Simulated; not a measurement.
# InLu3N, PBEsol: a self-consistent calculation at fixed positions

Program: an electronic-structure code (development build), plane waves with its own PAW datasets. The cell is strained, with displaced atoms. It was generated, and needn't be a real material.

## Input

Lengths are in Å, energies in eV and positions fractional. Keys for the starting density, mixing and convergence are left out.

```yaml
crystal:
  lattice:
    - [4.591073, -0.018291, 0.0465]
    - [-0.018291, 4.764107, 0.036181]
    - [0.0465, 0.036181, 4.617462]
  atoms:
    - { symbol: In, position: [0.976411, 0.011779, 0.002436] }
    - { symbol: Lu, position: [0.487759, 0.521143, 0.016899] }
    - { symbol: Lu, position: [0.99836, 0.503977, 0.481937] }
    - { symbol: Lu, position: [0.531663, 0.001677, 0.483408] }
    - { symbol: "N", position: [0.486963, 0.513374, 0.494934] }
kpoints:
  mp_grid: { grid: [4, 4, 4], shift: [0.0, 0.0, 0.0] }
magnetization:
  spin_polarized: false
scf:
  occupations: { method: fermi_dirac }
  lower_state_search: "off"
hamiltonian:
  pseudopotentials: { kind: paw }
  xc: pbesol
basis:
  ecutwfc: 420
```

## Result

- Free energy: -49743.3527 eV per cell, -9948.6705 eV per atom (its zero depends on the PAW datasets)
- Energy extrapolated to zero smearing: -49743.3224 eV per cell
- Valence electrons: 93
- k-points at the start of the run: 36
- Spin: not polarised

Electrons near each atom are the smooth valence density's integral over a sphere (radii in Å: In 1.40, Lu 1.40, N 1.02). The spheres may overlap, only waves up to 11 Å⁻¹ are summed, and the values aren't ionic charges.

| Atom | Electrons |
|---|---|
| In 1 | 11.62 |
| Lu 2 | 23.07 |
| Lu 3 | 23.07 |
| Lu 4 | 23.01 |
| N 5 | 4.92 |

Long-wave Fourier components of the smooth valence density, as its integral over the cell times exp(-iG·r), in electrons:

| h k l | d, Å | Re | Im |
|---|---|---|---|
| 0 1 0 | 4.764 | -14.9 | 2.70 |
| 0 0 1 | 4.616 | -14.8 | -7.06 |
| 1 0 0 | 4.590 | -14.6 | 3.89 |
| 0 1 1 | 3.341 | -5.68 | 3.29 |
| 1 -1 0 | 3.319 | -6.48 | 8.99 |
| 1 1 0 | 3.292 | -5.82 | 3.61 |
| 0 1 -1 | 3.290 | -6.26 | -0.87 |
| 1 0 1 | 3.288 | -6.22 | -1.89 |
| 1 0 -1 | 3.223 | -6.74 | -5.26 |
| 1 1 1 | 2.713 | 51.7 | -2.40 |
| 1 -1 1 | 2.700 | 51.5 | 3.46 |
| 1 -1 -1 | 2.690 | 50.0 | 0.27 |
| 1 1 -1 | 2.649 | 50.2 | -5.42 |
| 0 2 0 | 2.382 | 52.1 | -6.25 |

This state isn't known to be the ground state.
